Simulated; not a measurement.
# O3CoLa, a composed functional: a self-consistent calculation at fixed positions

Program: an electronic-structure code (development build), plane waves with its own PAW datasets. The cell is a known structure type with other elements put in, at an estimated volume. It was generated, and needn't be a real material.

## Input

Lengths are in Å, energies in eV and positions fractional. Keys for the starting density, mixing and convergence are left out.

```yaml
crystal:
  lattice:
    - [3.807443, 0.0, 0.0]
    - [0.0, 3.807443, 0.0]
    - [0.0, 0.0, 3.807443]
  atoms:
    - { symbol: O, position: [0.5, 0.5, 0.0] }
    - { symbol: O, position: [0.0, 0.5, 0.5] }
    - { symbol: O, position: [0.5, 0.0, 0.5] }
    - { symbol: Co, position: [0.5, 0.5, 0.5], spin: 3.0 }
    - { symbol: La, position: [0.0, 0.0, 0.0] }
kpoints:
  mp_grid: { grid: [5, 5, 5], shift: [0, 0, 0] }
magnetization:
  spin_polarized: true
scf:
  occupations: { method: fermi_dirac }
hamiltonian:
  pseudopotentials: { kind: paw }
  xc:
    exchange: hjs_pbesol
    correlation: pbesol
    exx: { coeff: 0.255, omega: 0.24 }
basis:
  ecutwfc: 420
```

## Result

- Free energy: -12983.3251 eV per cell, -2596.6650 eV per atom (its zero depends on the PAW datasets)
- Energy extrapolated to zero smearing: -12983.3251 eV per cell
- Valence electrons: 46
- k-points at the start of the run: 10
- Spin: collinear, with every site's spin moment under 0.01 μB

Electrons near each atom are the smooth valence density's integral over a sphere (radii in Å: O 0.95, Co 1.39, La 1.40). The spheres may overlap, only waves up to 11 Å⁻¹ are summed, and the values aren't ionic charges.

| Atom | Electrons |
|---|---|
| O 1 | 5.75 |
| O 2 | 5.75 |
| O 3 | 5.75 |
| Co 4 | 17.90 |
| La 5 | 8.08 |

Long-wave Fourier components of the smooth valence density, as its integral over the cell times exp(-iG·r), in electrons:

| h k l | d, Å | Re | Im |
|---|---|---|---|
| 0 0 1 | 3.807 | -13.2 | 0.00 |
| 0 1 0 | 3.807 | -13.2 | 0.00 |
| 1 0 0 | 3.807 | -13.2 | 0.00 |
| 0 1 1 | 2.692 | 10.7 | 0.00 |
| 0 1 -1 | 2.692 | 10.7 | 0.00 |
| 1 0 1 | 2.692 | 10.7 | 0.00 |
| 1 0 -1 | 2.692 | 10.7 | 0.00 |
| 1 1 0 | 2.692 | 10.7 | 0.00 |
| 1 -1 0 | 2.692 | 10.7 | 0.00 |
| 1 1 1 | 2.198 | 1.98 | 0.00 |
| 1 1 -1 | 2.198 | 1.98 | 0.00 |
| 1 -1 1 | 2.198 | 1.98 | 0.00 |
| 1 -1 -1 | 2.198 | 1.98 | 0.00 |
| 0 0 2 | 1.904 | 18.6 | 0.00 |

This state isn't known to be the ground state.
